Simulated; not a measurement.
# HgSe, PBE: a self-consistent calculation at fixed positions

Program: an electronic-structure code (development build), plane waves with its own PAW datasets. The cell is a known structure type with other elements put in, then strained and with its atoms displaced. It was generated, and needn't be a real material.

## Input

Lengths are in Å, energies in eV and positions fractional. Keys for the starting density, mixing and convergence are left out.

```yaml
crystal:
  lattice:
    - [0.002033, 2.99198, 3.091488]
    - [3.17819, -0.005381, 3.098902]
    - [3.277167, 3.098372, -0.104359]
  atoms:
    - { symbol: Hg, position: [0.016645, 0.03309, 0.87038] }
    - { symbol: Se, position: [0.517913, 0.460471, 0.543761] }
kpoints:
  mp_grid: { grid: [5, 5, 5], shift: [0.0, 0.5, 0.5] }
magnetization:
  spin_polarized: false
scf:
  occupations: { method: fermi_dirac }
  lower_state_search: "off"
hamiltonian:
  pseudopotentials: { kind: paw }
  xc: pbe
basis:
  ecutwfc: 420
```

## Result

- Free energy: -19282.3400 eV per cell, -9641.1700 eV per atom (its zero depends on the PAW datasets)
- Energy extrapolated to zero smearing: -19282.3328 eV per cell
- Valence electrons: 36
- k-points at the start of the run: 63
- Spin: not polarised

Electrons near each atom are the smooth valence density's integral over a sphere (radii in Å: Hg 1.40, Se 1.40). The spheres may overlap, only waves up to 11 Å⁻¹ are summed, and the values aren't ionic charges.

| Atom | Electrons |
|---|---|
| Hg 1 | 18.43 |
| Se 2 | 14.84 |

Long-wave Fourier components of the smooth valence density, as its integral over the cell times exp(-iG·r), in electrons:

| h k l | d, Å | Re | Im |
|---|---|---|---|
| 0 0 1 | 3.743 | -1.84 | 13.9 |
| 0 1 0 | 3.592 | 2.19 | -5.91 |
| 1 1 1 | 3.581 | 0.48 | 8.51 |
| 1 0 0 | 3.574 | 2.09 | -0.11 |
| 0 1 1 | 3.224 | 22.1 | 7.22 |
| 1 1 0 | 3.145 | 23.3 | -2.48 |
| 1 0 1 | 3.045 | 19.7 | 4.12 |
| 1 0 -1 | 2.285 | 14.4 | -6.09 |
| 1 1 2 | 2.249 | 10.2 | 5.49 |
| 0 1 -1 | 2.227 | 12.2 | -3.53 |
| 1 2 1 | 2.219 | 17.2 | 3.56 |
| 1 -1 0 | 2.180 | 16.7 | -2.04 |
| 2 1 1 | 2.150 | 16.1 | 1.32 |
| 0 1 2 | 1.970 | -6.15 | 9.81 |

This state isn't known to be the ground state.
